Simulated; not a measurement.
# Mn2As2, PBE: a self-consistent calculation at fixed positions

Program: an electronic-structure code (development build), plane waves with its own PAW datasets. The cell is a known structure type with other elements put in, at an estimated volume. It was generated, and needn't be a real material.

## Input

Lengths are in Å, energies in eV and positions fractional. Keys for the starting density, mixing and convergence are left out.

```yaml
crystal:
  lattice:
    - [5.28389245, 2.64194622, 2.64194622]
    - [2.64194622, 5.28389245, 2.64194622]
    - [2.64194622, 2.64194622, 5.28389245]
  atoms:
    - { symbol: Mn, position: [0.0, 0.0, 0.0], spin: 4.0 }
    - { symbol: Mn, position: [0.5, 0.5, 0.5], spin: 4.0 }
    - { symbol: As, position: [0.25, 0.25, 0.25] }
    - { symbol: As, position: [0.75, 0.75, 0.75] }
kpoints:
  mp_grid: { grid: [6, 6, 6], shift: [0.5, 0.5, 0.5] }
magnetization:
  spin_polarized: true
scf:
  occupations: { method: fermi_dirac, width: 0.074 }
hamiltonian:
  pseudopotentials: { kind: paw }
  xc: pbe
basis:
  ecutwfc: 420
```

## Result

- Free energy: -17510.1909 eV per cell, -4377.5477 eV per atom (its zero depends on the PAW datasets)
- Energy extrapolated to zero smearing: -17510.1731 eV per cell
- Valence electrons: 60
- k-points at the start of the run: 28
- Spin: collinear
- Total spin moment of the cell: about 7.6 μB

Electrons near each atom are the smooth valence density's integral over a sphere (radii in Å: Mn 1.40, As 1.40). The spheres may overlap, only waves up to 11 Å⁻¹ are summed, and the values aren't ionic charges. The spin moments are the program's own, from other spheres that don't overlap.

| Atom | Electrons | Spin moment, μB |
|---|---|---|
| Mn 1 | 14.14 | 3.73 |
| Mn 2 | 14.14 | 3.73 |
| As 3 | 14.15 | -0.11 |
| As 4 | 14.15 | -0.11 |

Long-wave Fourier components of the smooth valence density, as its integral over the cell times exp(-iG·r), in electrons:

| h k l | d, Å | Re | Im |
|---|---|---|---|
| 0 1 1 | 3.051 | 0.52 | 0.00 |
| 1 0 1 | 3.051 | 0.52 | 0.00 |
| 1 1 0 | 3.051 | 0.52 | 0.00 |
| 2 2 2 | 3.051 | 0.53 | 0.00 |
| 1 1 2 | 2.642 | 37.3 | 0.00 |
| 1 2 1 | 2.642 | 37.3 | 0.00 |
| 2 1 1 | 2.642 | 37.3 | 0.00 |
| 0 1 -1 | 1.868 | 27.3 | 0.00 |
| 1 0 -1 | 1.868 | 27.3 | 0.00 |
| 1 -1 0 | 1.868 | 27.3 | 0.00 |
| 2 3 3 | 1.868 | 27.3 | 0.00 |
| 3 2 3 | 1.868 | 27.3 | 0.00 |
| 3 3 2 | 1.868 | 27.3 | 0.00 |
| 0 2 0 | 1.593 | 0.55 | 0.00 |

This state isn't known to be the ground state.
